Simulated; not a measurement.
# Ru3Zr3Si3, PBE: a self-consistent calculation at fixed positions

Program: an electronic-structure code (development build), plane waves with its own PAW datasets. The cell matches entry 1527597 of the Crystallography Open Database, at 0.983 times its volume per atom.

## Input

Lengths are in Å, energies in eV and positions fractional. Keys for the starting density, mixing and convergence are left out.

```yaml
crystal:
  lattice:
    - [3.322995, 5.755596, 0.0]
    - [-3.322995, 5.755596, 0.0]
    - [0.0, 0.0, 3.650929]
  atoms:
    - { symbol: Ru, position: [0.248, 0.752, 0.0] }
    - { symbol: Ru, position: [0.752, 0.0, 0.0] }
    - { symbol: Ru, position: [0.0, 0.248, 0.0] }
    - { symbol: Zr, position: [0.58, 0.42, 0.5] }
    - { symbol: Zr, position: [0.42, 0.0, 0.5] }
    - { symbol: Zr, position: [0.0, 0.58, 0.5] }
    - { symbol: Si, position: [0.0, 0.0, 0.5] }
    - { symbol: Si, position: [0.3333, 0.3334, 0.0] }
    - { symbol: Si, position: [0.6667, 0.6666, 0.0] }
kpoints:
  mp_grid: { grid: [3, 3, 5], shift: [0.0, 0.0, 0.0] }
magnetization:
  spin_polarized: false
scf:
  occupations: { method: fermi_dirac }
  lower_state_search: "off"
hamiltonian:
  pseudopotentials: { kind: paw }
  xc: pbe
basis:
  ecutwfc: 420
```

## Result

- Free energy: -32103.3498 eV per cell, -3567.0389 eV per atom (its zero depends on the PAW datasets)
- Energy extrapolated to zero smearing: -32103.2682 eV per cell
- Valence electrons: 96
- k-points at the start of the run: 12
- Spin: not polarised

Electrons near each atom are the smooth valence density's integral over a sphere (radii in Å: Ru 1.40, Zr 1.40, Si 1.40). The spheres may overlap, only waves up to 11 Å⁻¹ are summed, and the values aren't ionic charges.

| Atom | Electrons |
|---|---|
| Ru 1 | 15.39 |
| Ru 2 | 15.39 |
| Ru 3 | 15.39 |
| Zr 4 | 10.19 |
| Zr 5 | 10.19 |
| Zr 6 | 10.19 |
| Si 7 | 4.08 |
| Si 8 | 3.91 |
| Si 9 | 3.91 |

Long-wave Fourier components of the smooth valence density, as its integral over the cell times exp(-iG·r), in electrons:

| h k l | d, Å | Re | Im |
|---|---|---|---|
| 0 1 0 | 5.756 | 6.87 | 0.00 |
| 1 0 0 | 5.756 | 6.87 | 0.00 |
| 1 1 0 | 5.756 | 6.87 | 0.00 |
| 0 0 1 | 3.651 | 13.8 | 0.00 |
| 1 -1 0 | 3.323 | -14.0 | 8.90 |
| 1 2 0 | 3.323 | -14.0 | 8.90 |
| 2 1 0 | 3.323 | -14.0 | -8.90 |
| 0 1 1 | 3.083 | 12.4 | 0.00 |
| 0 1 -1 | 3.083 | 12.4 | 0.00 |
| 1 0 1 | 3.083 | 12.4 | 0.00 |
| 1 0 -1 | 3.083 | 12.4 | 0.00 |
| 1 1 1 | 3.083 | 12.4 | 0.00 |
| 1 1 -1 | 3.083 | 12.4 | 0.00 |
| 0 2 0 | 2.878 | 2.27 | 0.00 |

This state isn't known to be the ground state.
